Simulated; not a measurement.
# Bi2O4Br2Sr2, PBEsol: a self-consistent calculation at fixed positions

Program: an electronic-structure code (development build), plane waves with its own PAW datasets. The cell matches entry 1533333 of the Crystallography Open Database, at 1.006 times its volume per atom.

## Input

Lengths are in Å, energies in eV and positions fractional. Keys for the starting density, mixing and convergence are left out.

```yaml
crystal:
  lattice:
    - [5.77987, 0.0, 0.0]
    - [2.889935, -6.425941, 0.0]
    - [0.0, 0.0, -5.658011]
  atoms:
    - { symbol: Bi, position: [0.0796, 0.8408, 0.75] }
    - { symbol: Bi, position: [0.9204, 0.1592, 0.25] }
    - { symbol: O, position: [0.247, 0.0, 0.0] }
    - { symbol: O, position: [0.753, 0.0, 0.5] }
    - { symbol: O, position: [0.753, 0.0, 0.0] }
    - { symbol: O, position: [0.247, 0.0, 0.5] }
    - { symbol: Br, position: [0.7456, 0.5088, 0.75] }
    - { symbol: Br, position: [0.2544, 0.4912, 0.25] }
    - { symbol: Sr, position: [0.3943, 0.2114, 0.75] }
    - { symbol: Sr, position: [0.6057, 0.7886, 0.25] }
kpoints:
  mp_grid: { grid: [4, 3, 3], shift: [0.0, 0.0, 0.0] }
magnetization:
  spin_polarized: false
scf:
  occupations: { method: fermi_dirac, width: 0.0271 }
  lower_state_search: "off"
hamiltonian:
  pseudopotentials: { kind: paw }
  xc: pbesol
basis:
  ecutwfc: 420
```

## Result

- Free energy: -39194.2623 eV per cell, -3919.4262 eV per atom (its zero depends on the PAW datasets)
- Energy extrapolated to zero smearing: -39194.2623 eV per cell
- Valence electrons: 88
- k-points at the start of the run: 14
- Spin: not polarised

Electrons near each atom are the smooth valence density's integral over a sphere (radii in Å: Bi 1.40, O 0.95, Br 1.40, Sr 1.40). The spheres may overlap, only waves up to 11 Å⁻¹ are summed, and the values aren't ionic charges.

| Atom | Electrons |
|---|---|
| Bi 1 | 12.75 |
| Bi 2 | 12.75 |
| O 3 | 5.63 |
| O 4 | 5.63 |
| O 5 | 5.63 |
| O 6 | 5.63 |
| Br 7 | 6.07 |
| Br 8 | 6.07 |
| Sr 9 | 8.11 |
| Sr 10 | 8.11 |

Long-wave Fourier components of the smooth valence density, as the integral over the cell of the density times exp(-iG·r), in electrons:

| h k l | d, Å | Re | Im |
|---|---|---|---|
| 0 1 0 | 6.426 | 28.8 | 0.00 |
| 1 0 0 | 5.271 | 8.92 | 0.00 |
| 1 1 0 | 5.271 | 8.92 | 0.00 |
| 0 1 1 | 4.247 | -5.51 | 0.00 |
| 0 1 -1 | 4.247 | 5.51 | 0.00 |
| 1 0 1 | 3.857 | 8.43 | 0.00 |
| 1 0 -1 | 3.857 | -8.43 | 0.00 |
| 1 1 1 | 3.857 | -8.43 | 0.00 |
| 1 1 -1 | 3.857 | 8.43 | 0.00 |
| 1 2 0 | 3.442 | 6.41 | 0.00 |
| 1 -1 0 | 3.442 | 6.41 | 0.00 |
| 0 2 0 | 3.213 | 9.23 | 0.00 |
| 1 2 1 | 2.940 | -29.2 | 0.00 |
| 1 2 -1 | 2.940 | 29.2 | 0.00 |

This state isn't known to be the ground state.
